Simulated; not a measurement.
# Bi2Ho2, LDA: a self-consistent calculation at fixed positions

Program: an electronic-structure code (development build), plane waves with its own PAW datasets. The cell is a known structure type with other elements put in, at an estimated volume. It was generated, and needn't be a real material.

## Input

Lengths are in Å, energies in eV and positions fractional. Keys for the starting density, mixing and convergence are left out.

```yaml
crystal:
  lattice:
    - [0.0, 4.25129414, 0.0]
    - [4.25129414, 0.0, 0.0]
    - [2.12564707, 2.12564707, -6.33047909]
  atoms:
    - { symbol: Bi, position: [0.111, 0.111, 0.778] }
    - { symbol: Bi, position: [0.889, 0.889, 0.222] }
    - { symbol: Ho, position: [0.323, 0.323, 0.354], spin: 4, spin_axis: [1.0, 0.0, 0.0] }
    - { symbol: Ho, position: [0.677, 0.677, 0.646], spin: 4, spin_axis: [1.0, 0.0, 0.0] }
kpoints:
  mp_grid: { grid: [5, 5, 3], shift: [0.5, 0.5, 0.5] }
magnetization:
  noncollinear: true
  spin_orbit: false
  spin_spiral: { q: [0.0, 0.0, 0.0] }
scf:
  occupations: { method: fermi_dirac }
hamiltonian:
  pseudopotentials: { kind: paw }
  xc: lda
basis:
  ecutwfc: 420
```

## Result

- Free energy: -46371.6688 eV per cell, -11592.9172 eV per atom (its zero depends on the PAW datasets)
- Energy extrapolated to zero smearing: -46371.2832 eV per cell
- Valence electrons: 72
- k-points at the start of the run: 24
- Spin: spinor wavefunctions

Electrons near each atom are the smooth valence density's integral over a sphere (radii in Å: Bi 1.40, Ho 1.40). The spheres may overlap, only waves up to 11 Å⁻¹ are summed, and the values aren't ionic charges. The spin moments are the program's own, under a smooth weight round each atom that overlaps its neighbours', so an atom can show some of a neighbour's spin and they needn't add up to the total. Each is in the spiral's frame at its atom.

| Atom | Electrons | Spin moment (x, y, z), μB |
|---|---|---|
| Bi 1 | 13.18 | -0.01, 0.00, 0.00 |
| Bi 2 | 13.18 | -0.01, 0.00, 0.00 |
| Ho 3 | 19.09 | 3.32, 0.00, 0.00 |
| Ho 4 | 19.09 | 3.32, 0.00, 0.00 |

Long-wave Fourier components of the smooth valence density, as its integral over the cell times exp(-iG·r), in electrons:

| h k l | d, Å | Re | Im |
|---|---|---|---|
| 0 0 1 | 6.330 | -18.3 | 0.00 |
| 0 1 0 | 4.030 | 1.68 | 0.00 |
| 0 1 1 | 4.030 | 1.68 | 0.00 |
| 1 0 0 | 4.030 | 1.68 | 0.00 |
| 1 0 1 | 4.030 | 1.68 | 0.00 |
| 0 0 2 | 3.165 | -23.1 | 0.00 |
| 1 1 1 | 3.006 | 42.8 | 0.00 |
| 1 -1 0 | 3.006 | 42.8 | 0.00 |
| 0 1 2 | 2.995 | 18.7 | 0.00 |
| 0 1 -1 | 2.995 | 18.7 | 0.00 |
| 1 0 2 | 2.995 | 18.7 | 0.00 |
| 1 0 -1 | 2.995 | 18.7 | 0.00 |
| 1 1 0 | 2.716 | -13.0 | 0.00 |
| 1 1 2 | 2.716 | -13.0 | 0.00 |

This state isn't known to be the ground state. An open f shell has many self-consistent states, and a run often ends in a higher one.
